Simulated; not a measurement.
# Sr8O7, r2SCAN: a self-consistent calculation at fixed positions

Program: an electronic-structure code (development build), plane waves with its own PAW datasets. The cell is a crystal's, with a point defect. It was generated, and needn't be a real material.

## Input

Lengths are in Å, energies in eV and positions fractional. Keys for the starting density, mixing and convergence are left out.

```yaml
crystal:
  lattice:
    - [0.0, 5.17004932, 5.17004932]
    - [5.17004932, 0.0, 5.17004932]
    - [5.17004932, 5.17004932, 0.0]
  atoms:
    - { symbol: Sr, position: [0.0, 0.0, 0.0] }
    - { symbol: Sr, position: [0.001312436, 0.001312436, 0.498687564], spin: 0.1667 }
    - { symbol: Sr, position: [0.001312436, 0.498687564, 0.001312436], spin: 0.1667 }
    - { symbol: Sr, position: [0.001312436, 0.498687564, 0.498687564], spin: 0.1667 }
    - { symbol: Sr, position: [0.498687564, 0.001312436, 0.001312436], spin: 0.1667 }
    - { symbol: Sr, position: [0.498687564, 0.001312436, 0.498687564], spin: 0.1667 }
    - { symbol: Sr, position: [0.498687564, 0.498687564, 0.001312436], spin: 0.1667 }
    - { symbol: Sr, position: [0.5, 0.5, 0.5] }
    - { symbol: O, position: [0.25, 0.25, 0.25] }
    - { symbol: O, position: [0.25, 0.25, 0.75] }
    - { symbol: O, position: [0.25, 0.75, 0.25] }
    - { symbol: O, position: [0.25, 0.75, 0.75] }
    - { symbol: O, position: [0.75, 0.25, 0.25] }
    - { symbol: O, position: [0.75, 0.25, 0.75] }
    - { symbol: O, position: [0.75, 0.75, 0.25] }
kpoints:
  mp_grid: { grid: [3, 3, 3], shift: [0.0, 0.0, 0.0] }
magnetization:
  spin_polarized: true
scf:
  occupations: { method: fermi_dirac }
hamiltonian:
  pseudopotentials: { kind: paw }
  xc: r2scan
basis:
  ecutwfc: 500
total_charge: 1
```

## Result

- Free energy: -32453.8674 eV per cell, -2163.5912 eV per atom (its zero depends on the PAW datasets)
- Energy extrapolated to zero smearing: -32453.8668 eV per cell
- Valence electrons: 121
- k-points at the start of the run: 4
- Spin: collinear
- Total spin moment of the cell: about 1.0 μB

Electrons near each atom are the smooth valence density's integral over a sphere (radii in Å: Sr 1.40, O 0.95). The spheres may overlap, only waves up to 11 Å⁻¹ are summed, and the values aren't ionic charges. The spin moments are the program's own, from other spheres that don't overlap.

| Atom | Electrons | Spin moment, μB |
|---|---|---|
| Sr 1 | 8.10 | 0.00 |
| Sr 2 | 8.09 | 0.02 |
| Sr 3 | 8.09 | 0.02 |
| Sr 4 | 8.09 | 0.02 |
| Sr 5 | 8.09 | 0.02 |
| Sr 6 | 8.09 | 0.02 |
| Sr 7 | 8.09 | 0.02 |
| Sr 8 | 8.10 | 0.00 |
| O 9 | 5.64 | 0.04 |
| O 10 | 5.64 | 0.01 |
| O 11 | 5.64 | 0.01 |
| O 12 | 5.64 | 0.01 |
| O 13 | 5.64 | 0.01 |
| O 14 | 5.64 | 0.01 |
| O 15 | 5.64 | 0.01 |

Long-wave Fourier components of the smooth valence density, as its integral over the cell times exp(-iG·r), in electrons:

| h k l | d, Å | Re | Im |
|---|---|---|---|
| 0 0 1 | 5.970 | 0.00 | -6.20 |
| 0 1 0 | 5.970 | 0.00 | -6.20 |
| 1 0 0 | 5.970 | 0.00 | -6.20 |
| 1 1 1 | 5.970 | 0.00 | 6.20 |
| 0 1 1 | 5.170 | 5.81 | 0.00 |
| 1 0 1 | 5.170 | 5.81 | 0.00 |
| 1 1 0 | 5.170 | 5.81 | 0.00 |
| 0 1 -1 | 3.656 | -5.10 | 0.00 |
| 1 0 -1 | 3.656 | -5.10 | 0.00 |
| 1 1 2 | 3.656 | -5.10 | 0.00 |
| 1 2 1 | 3.656 | -5.10 | 0.00 |
| 1 -1 0 | 3.656 | -5.10 | 0.00 |
| 2 1 1 | 3.656 | -5.10 | 0.00 |
| 0 1 2 | 3.118 | 0.00 | 4.59 |

This state isn't known to be the ground state.
